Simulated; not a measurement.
# Rb2FeF6YSr2SbMnO6, PBE: a self-consistent calculation at fixed positions

Program: an electronic-structure code (development build), plane waves with its own PAW datasets. The cell is a stack of two films. It was generated, and needn't be a real material.

## Input

Lengths are in Å, energies in eV and positions fractional. Keys for the starting density, mixing and convergence are left out.

```yaml
crystal:
  lattice:
    - [5.656846, -0.046545, 0.054621]
    - [2.830469, -4.990973, 0.020115]
    - [0.096276, 0.013961, 10.147905]
  atoms:
    - { symbol: Rb, position: [0.295761, 0.503882, 0.196207] }
    - { symbol: Rb, position: [0.951522, 0.176438, 0.451423] }
    - { symbol: Fe, position: [0.953653, 0.174545, 0.053229] }
    - { symbol: F, position: [0.242993, 0.041199, 0.176675] }
    - { symbol: F, position: [0.806544, 0.489175, 0.170609] }
    - { symbol: F, position: [0.002416, 0.672397, 0.478832] }
    - { symbol: F, position: [0.427162, 0.231442, 0.47385] }
    - { symbol: F, position: [0.454758, 0.670477, 0.473871] }
    - { symbol: F, position: [0.808561, 0.03081, 0.174234] }
    - { symbol: "Y", position: [0.625423, 0.855111, 0.323719] }
    - { symbol: Sr, position: [0.292968, 0.416235, 0.736298] }
    - { symbol: Sr, position: [0.616966, 0.723131, 0.932569] }
    - { symbol: Sb, position: [0.669516, 0.710586, 0.64436] }
    - { symbol: Mn, position: [0.963698, 0.076631, 0.821372] }
    - { symbol: O, position: [0.603746, 0.25674, 0.928963] }
    - { symbol: O, position: [0.336489, 0.879378, 0.723827] }
    - { symbol: O, position: [0.792906, 0.877914, 0.739209] }
    - { symbol: O, position: [0.790303, 0.388816, 0.737573] }
    - { symbol: O, position: [0.112365, 0.243121, 0.93199] }
    - { symbol: O, position: [0.113657, 0.733587, 0.945856] }
kpoints:
  mp_grid: { grid: [4, 4, 2], shift: [0.5, 0.0, 0.5] }
magnetization:
  spin_polarized: false
scf:
  occupations: { method: fermi_dirac }
  lower_state_search: "off"
hamiltonian:
  pseudopotentials: { kind: paw }
  xc: pbe
basis:
  ecutwfc: 420
```

## Result

- Free energy: -40598.4274 eV per cell, -2029.9214 eV per atom (its zero depends on the PAW datasets)
- Energy extrapolated to zero smearing: -40598.2128 eV per cell
- Valence electrons: 173
- k-points at the start of the run: 16
- Spin: not polarised

Electrons near each atom are the smooth valence density's integral over a sphere (radii in Å: Rb 1.40, Fe 1.40, F 0.96, Y 1.40, Sr 1.40, Sb 1.40, Mn 1.40, O 0.95). The spheres may overlap, only waves up to 11 Å⁻¹ are summed, and the values aren't ionic charges.

| Atom | Electrons |
|---|---|
| Rb 1 | 7.50 |
| Rb 2 | 7.50 |
| Fe 3 | 17.01 |
| F 4 | 6.73 |
| F 5 | 6.73 |
| F 6 | 6.68 |
| F 7 | 6.67 |
| F 8 | 6.72 |
| F 9 | 6.75 |
| Y 10 | 8.73 |
| Sr 11 | 8.03 |
| Sr 12 | 8.09 |
| Sb 13 | 14.64 |
| Mn 14 | 15.49 |
| O 15 | 5.54 |
| O 16 | 5.83 |
| O 17 | 5.89 |
| O 18 | 5.87 |
| O 19 | 5.76 |
| O 20 | 5.51 |

Long-wave Fourier components of the smooth valence density, as its integral over the cell times exp(-iG·r), in electrons:

| h k l | d, Å | Re | Im |
|---|---|---|---|
| 0 0 1 | 10.146 | 13.7 | 15.9 |
| 0 0 2 | 5.073 | -3.74 | -1.32 |
| 0 1 0 | 4.968 | 12.4 | -2.46 |
| 1 1 0 | 4.934 | 9.01 | -21.1 |
| 1 0 0 | 4.897 | 14.9 | 19.2 |
| 0 1 -1 | 4.467 | 18.4 | -22.3 |
| 1 1 1 | 4.464 | 24.2 | -5.93 |
| 0 1 1 | 4.456 | 5.15 | -24.0 |
| 1 0 1 | 4.442 | 18.7 | 2.24 |
| 1 1 -1 | 4.411 | 17.0 | -13.0 |
| 1 0 -1 | 4.379 | 29.4 | 0.05 |
| 1 1 2 | 3.564 | -5.10 | 4.51 |
| 1 0 2 | 3.556 | 11.2 | -5.52 |
| 0 1 -2 | 3.555 | -8.39 | -14.8 |

This state isn't known to be the ground state.
